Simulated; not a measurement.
# Bi2Ni2Br2K4, HSE06: a self-consistent calculation at fixed positions

Program: an electronic-structure code (development build), plane waves with its own PAW datasets. The cell is a known structure type with other elements put in, then strained and with its atoms displaced. It was generated, and needn't be a real material.

## Input

Lengths are in Å, energies in eV and positions fractional. Keys for the starting density, mixing and convergence are left out.

```yaml
crystal:
  lattice:
    - [0.126218, 4.039045, 0.043959]
    - [6.713701, -1.815393, 0.021096]
    - [0.123307, -0.099363, -10.018115]
  atoms:
    - { symbol: Bi, position: [0.276157, 0.561355, 0.298557] }
    - { symbol: Bi, position: [0.711615, 0.429886, 0.701676] }
    - { symbol: Ni, position: [0.990808, 0.998729, 0.497428] }
    - { symbol: Ni, position: [0.004227, 0.994701, 0.000687] }
    - { symbol: Br, position: [0.650977, 0.273137, 0.076888] }
    - { symbol: Br, position: [0.364748, 0.718243, 0.931549] }
    - { symbol: K, position: [0.919993, 0.840868, 0.262303] }
    - { symbol: K, position: [0.089234, 0.161486, 0.737147] }
    - { symbol: K, position: [0.355236, 0.714257, 0.54722] }
    - { symbol: K, position: [0.638721, 0.279054, 0.440078] }
kpoints:
  mp_grid: { grid: [3, 2, 1], shift: [0, 0, 0] }
magnetization:
  spin_polarized: false
scf:
  occupations: { method: gaussian, width: 0.0877 }
hamiltonian:
  pseudopotentials: { kind: paw }
  xc: hse06
basis:
  ecutwfc: 420
```

## Result

The hybrid ran on the mesh above. Its free energy and density were then corrected to a 5×3×2 mesh, by adding the change that a PBE run showed between the two meshes.

- Free energy: -48191.0313 eV per cell, -4819.1031 eV per atom (its zero depends on the PAW datasets)
- Valence electrons: 116
- k-points at the start of the run: 4
- Spin: not polarised

Electrons near each atom are the smooth valence density's integral over a sphere (radii in Å: Bi 1.40, Ni 1.38, Br 1.40, K 1.40). The spheres may overlap, only waves up to 11 Å⁻¹ are summed, and the values aren't ionic charges.

| Atom | Electrons |
|---|---|
| Bi 1 | 12.98 |
| Bi 2 | 12.97 |
| Ni 3 | 17.38 |
| Ni 4 | 17.02 |
| Br 5 | 5.97 |
| Br 6 | 5.96 |
| K 7 | 8.11 |
| K 8 | 8.11 |
| K 9 | 8.06 |
| K 10 | 8.05 |

Long-wave Fourier components of the smooth valence density, as its integral over the cell times exp(-iG·r), in electrons:

| h k l | d, Å | Re | Im |
|---|---|---|---|
| 0 0 1 | 10.017 | -13.9 | -1.29 |
| 0 1 0 | 6.767 | 13.0 | -0.15 |
| 0 1 1 | 5.625 | 19.3 | 0.33 |
| 0 1 -1 | 5.590 | -5.07 | 0.85 |
| 0 0 2 | 5.008 | 16.6 | 0.92 |
| 0 1 2 | 4.039 | 31.0 | 2.03 |
| 0 1 -2 | 4.013 | 41.9 | 1.94 |
| 1 0 0 | 3.932 | 23.9 | 0.18 |
| 1 -1 0 | 3.801 | 23.6 | -0.02 |
| 1 0 -1 | 3.683 | 9.04 | 0.07 |
| 1 0 1 | 3.637 | -3.28 | -1.62 |
| 1 -1 -1 | 3.580 | -4.20 | -1.91 |
| 1 -1 1 | 3.529 | 9.37 | -0.76 |
| 0 2 0 | 3.384 | 19.2 | 1.16 |

This state isn't known to be the ground state.
